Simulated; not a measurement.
# Be8Fe4Sn4Hf4Pd4, r2SCAN: a self-consistent calculation at fixed positions

Program: an electronic-structure code (development build), plane waves with its own PAW datasets. The cell is a stack of two films. It was generated, and needn't be a real material.

## Input

Lengths are in Å, energies in eV and positions fractional. Keys for the starting density, mixing and convergence are left out.

```yaml
crystal:
  lattice:
    - [4.327522, 0.042751, 0.056763]
    - [2.200784, 3.858922, -0.022411]
    - [0.295974, -0.305816, 23.062459]
  atoms:
    - { symbol: Be, position: [0.843867, 0.552807, 0.121773] }
    - { symbol: Be, position: [0.942139, 0.71505, 0.262711] }
    - { symbol: Be, position: [0.845376, 0.068712, 0.121267] }
    - { symbol: Be, position: [0.507677, 0.267681, 0.260544] }
    - { symbol: Be, position: [0.364421, 0.078398, 0.112811] }
    - { symbol: Be, position: [0.485152, 0.737827, 0.258117] }
    - { symbol: Be, position: [0.677573, 0.903201, 0.051932] }
    - { symbol: Be, position: [0.616858, 0.891659, 0.189133] }
    - { symbol: Fe, position: [0.35937, 0.564829, 0.06595] }
    - { symbol: Fe, position: [0.025763, 0.209651, 0.204078] }
    - { symbol: Fe, position: [0.330569, 0.553033, 0.172337] }
    - { symbol: Fe, position: [0.943717, 0.2052, 0.03134] }
    - { symbol: Sn, position: [0.793433, 0.280924, 0.437483] }
    - { symbol: Sn, position: [0.151599, 0.651335, 0.602518] }
    - { symbol: Sn, position: [0.492514, 0.986344, 0.772147] }
    - { symbol: Sn, position: [0.752026, 0.303779, 0.93428] }
    - { symbol: Hf, position: [0.190639, 0.599888, 0.344733] }
    - { symbol: Hf, position: [0.488918, 0.928288, 0.51063] }
    - { symbol: Hf, position: [0.827684, 0.287135, 0.688531] }
    - { symbol: Hf, position: [0.178515, 0.600794, 0.852259] }
    - { symbol: Pd, position: [0.459639, 0.95854, 0.390481] }
    - { symbol: Pd, position: [0.807176, 0.293055, 0.562823] }
    - { symbol: Pd, position: [0.147076, 0.639982, 0.729526] }
    - { symbol: Pd, position: [0.477849, 0.920557, 0.900085] }
kpoints:
  mp_grid: { grid: [5, 5, 1], shift: [0.5, 0.5, 0.5] }
magnetization:
  spin_polarized: false
scf:
  occupations: { method: fermi_dirac, width: 0.0857 }
  lower_state_search: "off"
hamiltonian:
  pseudopotentials: { kind: paw }
  xc: r2scan
basis:
  ecutwfc: 500
```

## Result

- Free energy: -133718.6227 eV per cell, -5571.6093 eV per atom (its zero depends on the PAW datasets)
- Energy extrapolated to zero smearing: -133718.4169 eV per cell
- Valence electrons: 312
- k-points at the start of the run: 13
- Spin: not polarised

Electrons near each atom are the smooth valence density's integral over a sphere (radii in Å: Be 1.31, Fe 1.40, Sn 1.40, Hf 1.40, Pd 1.40). The spheres may overlap, only waves up to 11 Å⁻¹ are summed, and the values aren't ionic charges.

| Atom | Electrons |
|---|---|
| Be 1 | 2.47 |
| Be 2 | 2.50 |
| Be 3 | 2.55 |
| Be 4 | 2.26 |
| Be 5 | 2.59 |
| Be 6 | 2.35 |
| Be 7 | 2.21 |
| Be 8 | 2.59 |
| Fe 9 | 15.75 |
| Fe 10 | 15.86 |
| Fe 11 | 15.92 |
| Fe 12 | 15.86 |
| Sn 13 | 12.44 |
| Sn 14 | 12.41 |
| Sn 15 | 12.46 |
| Sn 16 | 12.54 |
| Hf 17 | 24.09 |
| Hf 18 | 23.84 |
| Hf 19 | 23.86 |
| Hf 20 | 23.88 |
| Pd 21 | 17.56 |
| Pd 22 | 17.59 |
| Pd 23 | 17.66 |
| Pd 24 | 17.58 |

Long-wave Fourier components of the smooth valence density, as its integral over the cell times exp(-iG·r), in electrons:

| h k l | d, Å | Re | Im |
|---|---|---|---|
| 0 0 1 | 23.050 | -13.2 | 19.8 |
| 0 0 2 | 11.525 | 2.28 | 7.42 |
| 0 0 3 | 7.684 | -11.0 | -10.8 |
| 0 0 4 | 5.763 | -18.1 | 7.26 |
| 0 0 5 | 4.610 | -12.0 | 19.2 |
| 0 0 6 | 3.842 | 3.97 | -88.2 |
| 0 1 0 | 3.836 | -22.2 | -3.83 |
| 1 1 0 | 3.801 | 36.0 | -1.47 |
| 0 1 -1 | 3.800 | -16.0 | -4.45 |
| 0 1 1 | 3.768 | -20.5 | 0.29 |
| 1 1 1 | 3.756 | 13.3 | 7.84 |
| 1 1 -1 | 3.744 | 22.7 | 10.3 |
| 1 0 0 | 3.736 | -1.00 | -28.8 |
| 1 0 1 | 3.709 | -12.9 | -9.98 |

This state isn't known to be the ground state.
